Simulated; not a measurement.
# S2Pb4, r2SCAN: a self-consistent calculation at fixed positions

Program: an electronic-structure code (development build), plane waves with its own PAW datasets. The cell is a known structure type with other elements put in, at an estimated volume. It was generated, and needn't be a real material.

## Input

Lengths are in Å, energies in eV and positions fractional. Keys for the starting density, mixing and convergence are left out.

```yaml
crystal:
  lattice:
    - [6.321716, 0.0, 0.0]
    - [-3.160858, 5.47477, 0.0]
    - [0.0, 0.0, 8.25819]
  atoms:
    - { symbol: S, position: [0.3333, 0.6667, 0.25] }
    - { symbol: S, position: [0.6666, 0.3333, 0.75] }
    - { symbol: Pb, position: [0.0, 0.0, 0.0] }
    - { symbol: Pb, position: [0.0, 0.0, 0.5] }
    - { symbol: Pb, position: [0.6667, 0.3333, 0.25] }
    - { symbol: Pb, position: [0.3334, 0.6667, 0.75] }
kpoints:
  mp_grid: { grid: [4, 4, 2], shift: [0.0, 0.0, 0.0] }
magnetization:
  spin_polarized: false
scf:
  occupations: { method: fermi_dirac, width: 0.0478 }
  lower_state_search: "off"
hamiltonian:
  pseudopotentials: { kind: paw }
  xc: r2scan
basis:
  ecutwfc: 500
```

## Result

- Free energy: -49489.8137 eV per cell, -8248.3023 eV per atom (its zero depends on the PAW datasets)
- Energy extrapolated to zero smearing: -49489.7857 eV per cell
- Valence electrons: 68
- k-points at the start of the run: 14
- Spin: not polarised

Electrons near each atom are the smooth valence density's integral over a sphere (radii in Å: S 1.32, Pb 1.40). The spheres may overlap, only waves up to 11 Å⁻¹ are summed, and the values aren't ionic charges.

| Atom | Electrons |
|---|---|
| S 1 | 4.92 |
| S 2 | 4.92 |
| Pb 3 | 11.74 |
| Pb 4 | 11.74 |
| Pb 5 | 11.71 |
| Pb 6 | 11.71 |

Long-wave Fourier components of the smooth valence density, as its integral over the cell times exp(-iG·r), in electrons:

| h k l | d, Å | Re | Im |
|---|---|---|---|
| 0 1 0 | 5.475 | 6.27 | 0.00 |
| 1 0 0 | 5.475 | 6.26 | 0.00 |
| 1 -1 0 | 5.475 | 6.26 | 0.00 |
| 0 1 1 | 4.563 | -10.1 | 0.00 |
| 0 1 -1 | 4.563 | 10.1 | 0.00 |
| 1 0 1 | 4.563 | 10.1 | -0.01 |
| 1 0 -1 | 4.563 | -10.1 | 0.01 |
| 1 -1 1 | 4.563 | -10.1 | 0.01 |
| 1 -1 -1 | 4.563 | 10.1 | -0.01 |
| 0 0 2 | 4.129 | -8.04 | 0.00 |
| 0 1 2 | 3.297 | 27.2 | 0.00 |
| 0 1 -2 | 3.297 | 27.2 | 0.00 |
| 1 0 2 | 3.297 | 27.3 | 0.00 |
| 1 0 -2 | 3.297 | 27.3 | 0.00 |

This state isn't known to be the ground state.
